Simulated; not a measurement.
# H2Cl, PBE: a self-consistent calculation at fixed positions

Program: an electronic-structure code (development build), plane waves with its own PAW datasets. The cell is a known structure type with other elements put in, then strained and with its atoms displaced. It was generated, and needn't be a real material.

## Input

Lengths are in Å, energies in eV and positions fractional. Keys for the starting density, mixing and convergence are left out.

```yaml
crystal:
  lattice:
    - [0.039123, 2.583744, 2.596322]
    - [2.658382, -0.007736, 2.643181]
    - [2.591962, 2.564184, 0.058684]
  atoms:
    - { symbol: H, position: [0.234751, 0.229139, 0.278002] }
    - { symbol: H, position: [0.731699, 0.765586, 0.763525] }
    - { symbol: Cl, position: [0.992295, 0.993377, 0.996779] }
kpoints:
  mp_grid: { grid: [6, 6, 6], shift: [0.5, 0.5, 0.0] }
magnetization:
  spin_polarized: false
scf:
  occupations: { method: fermi_dirac }
  lower_state_search: "off"
hamiltonian:
  pseudopotentials: { kind: paw }
  xc: pbe
basis:
  ecutwfc: 420
```

## Result

- Free energy: -1108.1640 eV per cell, -369.3880 eV per atom (its zero depends on the PAW datasets)
- Energy extrapolated to zero smearing: -1108.1469 eV per cell
- Valence electrons: 9
- k-points at the start of the run: 108
- Spin: not polarised

Electrons near each atom are the smooth valence density's integral over a sphere (radii in Å: H 0.66, Cl 1.28). The spheres may overlap, only waves up to 11 Å⁻¹ are summed, and the values aren't ionic charges.

| Atom | Electrons |
|---|---|
| H 1 | 0.44 |
| H 2 | 0.44 |
| Cl 3 | 6.01 |

Long-wave Fourier components of the smooth valence density, as its integral over the cell times exp(-iG·r), in electrons:

| h k l | d, Å | Re | Im |
|---|---|---|---|
| 0 1 0 | 3.038 | 3.60 | 0.15 |
| 1 1 1 | 3.026 | 3.37 | 0.38 |
| 1 0 0 | 2.966 | 3.35 | 0.16 |
| 0 0 1 | 2.936 | 3.26 | 0.08 |
| 0 1 1 | 2.604 | 1.74 | 0.28 |
| 1 1 0 | 2.589 | 1.72 | 0.12 |
| 1 0 1 | 2.578 | 1.70 | 0.21 |
| 1 2 1 | 1.874 | 1.59 | 0.16 |
| 1 -1 0 | 1.842 | 1.51 | 0.06 |
| 2 1 1 | 1.831 | 1.48 | 0.20 |
| 1 1 2 | 1.822 | 1.46 | 0.04 |
| 0 1 -1 | 1.822 | 1.45 | 0.10 |
| 1 0 -1 | 1.800 | 1.39 | 0.15 |
| 0 2 1 | 1.590 | 0.32 | 0.06 |

This state isn't known to be the ground state.
